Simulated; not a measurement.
# YGa2, PBE: a self-consistent calculation at fixed positions

Program: an electronic-structure code (development build), plane waves with its own PAW datasets. The cell is a known structure type with other elements put in, then strained and with its atoms displaced. It was generated, and needn't be a real material.

## Input

Lengths are in Å, energies in eV and positions fractional. Keys for the starting density, mixing and convergence are left out.

```yaml
crystal:
  lattice:
    - [1.813286, 3.075187, 0.067073]
    - [-2.031521, 3.201185, 0.070905]
    - [-0.004466, 0.092858, 4.326525]
  atoms:
    - { symbol: "Y", position: [0.049874, 0.926367, 0.002186] }
    - { symbol: Ga, position: [0.403632, 0.330054, 0.55245] }
    - { symbol: Ga, position: [0.667221, 0.728826, 0.569941] }
kpoints:
  mp_grid: { grid: [6, 5, 4], shift: [0.5, 0.5, 0.5] }
magnetization:
  spin_polarized: false
scf:
  occupations: { method: fermi_dirac }
  lower_state_search: "off"
hamiltonian:
  pseudopotentials: { kind: paw }
  xc: pbe
basis:
  ecutwfc: 420
```

## Result

- Free energy: -11414.0363 eV per cell, -3804.6788 eV per atom (its zero depends on the PAW datasets)
- Energy extrapolated to zero smearing: -11414.0093 eV per cell
- Valence electrons: 37
- k-points at the start of the run: 60
- Spin: not polarised

Electrons near each atom are the smooth valence density's integral over a sphere (radii in Å: Y 1.40, Ga 1.40). The spheres may overlap, only waves up to 11 Å⁻¹ are summed, and the values aren't ionic charges.

| Atom | Electrons |
|---|---|
| Y 1 | 9.08 |
| Ga 2 | 13.02 |
| Ga 3 | 13.10 |

Long-wave Fourier components of the smooth valence density, as its integral over the cell times exp(-iG·r), in electrons:

| h k l | d, Å | Re | Im |
|---|---|---|---|
| 0 0 1 | 4.323 | -12.5 | 7.97 |
| 0 1 0 | 3.375 | -0.61 | 3.81 |
| 1 0 0 | 3.178 | -7.14 | 1.10 |
| 1 1 0 | 3.131 | -2.94 | 4.45 |
| 0 1 1 | 2.691 | 7.83 | -0.40 |
| 0 1 -1 | 2.631 | 10.0 | 3.25 |
| 1 1 1 | 2.590 | 10.6 | -5.78 |
| 1 0 1 | 2.588 | 12.8 | -7.45 |
| 1 0 -1 | 2.534 | 15.6 | 0.68 |
| 1 1 -1 | 2.485 | 11.2 | 0.49 |
| 0 0 2 | 2.162 | 13.7 | -10.2 |
| 1 -1 0 | 1.919 | 13.9 | -2.27 |
| 1 2 0 | 1.888 | 12.7 | -5.67 |
| 0 1 2 | 1.840 | 0.65 | 3.14 |

This state isn't known to be the ground state.
